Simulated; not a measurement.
# Ti2As2Te2, r2SCAN: a self-consistent calculation at fixed positions

Program: an electronic-structure code (development build), plane waves with its own PAW datasets. The cell matches entry 4313611 of the Crystallography Open Database, at 1.038 times its volume per atom.

## Input

Lengths are in Å, energies in eV and positions fractional. Keys for the starting density, mixing and convergence are left out.

```yaml
crystal:
  lattice:
    - [0.0, 5.31443, 0.0]
    - [3.61747, 0.0, 0.0]
    - [1.808735, 2.657215, -6.476617]
  atoms:
    - { symbol: Ti, position: [0.11847, 0.61847, 0.76306] }
    - { symbol: Ti, position: [0.88153, 0.38153, 0.23694] }
    - { symbol: As, position: [0.25672, 0.0, 0.0] }
    - { symbol: As, position: [0.74328, 0.0, 0.0] }
    - { symbol: Te, position: [0.29073, 0.29073, 0.41854] }
    - { symbol: Te, position: [0.70927, 0.70927, 0.58146] }
kpoints:
  mp_grid: { grid: [4, 5, 3], shift: [0.5, 0.0, 0.5] }
magnetization:
  spin_polarized: false
scf:
  occupations: { method: fermi_dirac }
  lower_state_search: "off"
hamiltonian:
  pseudopotentials: { kind: paw }
  xc: r2scan
basis:
  ecutwfc: 500
```

## Result

- Free energy: -28732.1369 eV per cell, -4788.6895 eV per atom (its zero depends on the PAW datasets)
- Energy extrapolated to zero smearing: -28732.1191 eV per cell
- Valence electrons: 86
- k-points at the start of the run: 30
- Spin: not polarised

Electrons near each atom are the smooth valence density's integral over a sphere (radii in Å: Ti 1.40, As 1.40, Te 1.40). The spheres may overlap, only waves up to 11 Å⁻¹ are summed, and the values aren't ionic charges.

| Atom | Electrons |
|---|---|
| Ti 1 | 10.80 |
| Ti 2 | 10.80 |
| As 3 | 14.14 |
| As 4 | 14.14 |
| Te 5 | 14.19 |
| Te 6 | 14.19 |

Long-wave Fourier components of the smooth valence density, as its integral over the cell times exp(-iG·r), in electrons:

| h k l | d, Å | Re | Im |
|---|---|---|---|
| 0 0 1 | 6.477 | 4.46 | 0.00 |
| 1 0 0 | 4.917 | 6.71 | 0.00 |
| 1 0 1 | 4.917 | 6.71 | 0.00 |
| 0 1 0 | 3.484 | 4.71 | 0.00 |
| 0 1 1 | 3.484 | 4.71 | 0.00 |
| 1 0 2 | 3.351 | 3.73 | 0.00 |
| 1 0 -1 | 3.351 | 3.73 | 0.00 |
| 0 0 2 | 3.238 | 16.4 | 0.00 |
| 1 1 1 | 2.990 | 3.47 | 0.00 |
| 1 -1 0 | 2.990 | 3.47 | 0.00 |
| 0 1 2 | 2.773 | 39.4 | 0.00 |
| 0 1 -1 | 2.773 | 39.4 | 0.00 |
| 1 1 0 | 2.715 | -16.8 | 0.00 |
| 1 1 2 | 2.715 | -16.8 | 0.00 |

This state isn't known to be the ground state.
